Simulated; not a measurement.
# Ba2I2F2, r2SCAN: a self-consistent calculation at fixed positions

Program: an electronic-structure code (development build), plane waves with its own PAW datasets. The cell is strained, with displaced atoms. It was generated, and needn't be a real material.

## Input

Lengths are in Å, energies in eV and positions fractional. Keys for the starting density, mixing and convergence are left out.

```yaml
crystal:
  lattice:
    - [4.671804, 0.001964, 0.001589]
    - [0.001964, 4.67007, 0.00145]
    - [0.002719, 0.00248, 7.988654]
  atoms:
    - { symbol: Ba, position: [0.269685, 0.211309, 0.1901] }
    - { symbol: Ba, position: [0.821247, 0.760748, 0.837733] }
    - { symbol: I, position: [0.283762, 0.291278, 0.683883] }
    - { symbol: I, position: [0.709047, 0.711717, 0.344736] }
    - { symbol: F, position: [0.744201, 0.212768, 0.026544] }
    - { symbol: F, position: [0.235438, 0.711731, 0.027495] }
kpoints:
  mp_grid: { grid: [4, 4, 3], shift: [0.0, 0.0, 0.0] }
magnetization:
  spin_polarized: false
scf:
  occupations: { method: fermi_dirac }
  lower_state_search: "off"
hamiltonian:
  pseudopotentials: { kind: paw }
  xc: r2scan
basis:
  ecutwfc: 500
```

## Result

- Free energy: -28617.3799 eV per cell, -4769.5633 eV per atom (its zero depends on the PAW datasets)
- Energy extrapolated to zero smearing: -28617.3799 eV per cell
- Valence electrons: 68
- k-points at the start of the run: 26
- Spin: not polarised

Electrons near each atom are the smooth valence density's integral over a sphere (radii in Å: Ba 1.40, I 1.40, F 0.96). The spheres may overlap, only waves up to 11 Å⁻¹ are summed, and the values aren't ionic charges.

| Atom | Electrons |
|---|---|
| Ba 1 | 7.34 |
| Ba 2 | 7.34 |
| I 3 | 15.18 |
| I 4 | 15.18 |
| F 5 | 6.73 |
| F 6 | 6.73 |

Long-wave Fourier components of the smooth valence density, as the integral over the cell of the density times exp(-iG·r), in electrons:

| h k l | d, Å | Re | Im |
|---|---|---|---|
| 0 0 1 | 7.989 | 5.71 | -1.63 |
| 1 0 0 | 4.672 | -4.07 | -0.65 |
| 0 1 0 | 4.670 | -4.88 | 0.22 |
| 1 0 1 | 4.034 | 16.6 | 1.42 |
| 0 1 1 | 4.033 | 15.7 | -2.45 |
| 1 0 -1 | 4.032 | -8.32 | -3.98 |
| 0 1 -1 | 4.031 | -8.54 | 0.22 |
| 0 0 2 | 3.994 | -7.41 | -0.70 |
| 1 1 0 | 3.304 | -15.8 | 4.70 |
| 1 -1 0 | 3.301 | 17.9 | -0.20 |
| 1 1 1 | 3.054 | 6.77 | 2.86 |
| 1 1 -1 | 3.052 | 26.1 | 7.01 |
| 1 -1 1 | 3.051 | -17.9 | 2.93 |
| 1 -1 -1 | 3.051 | -17.8 | -2.02 |

This state isn't known to be the ground state.
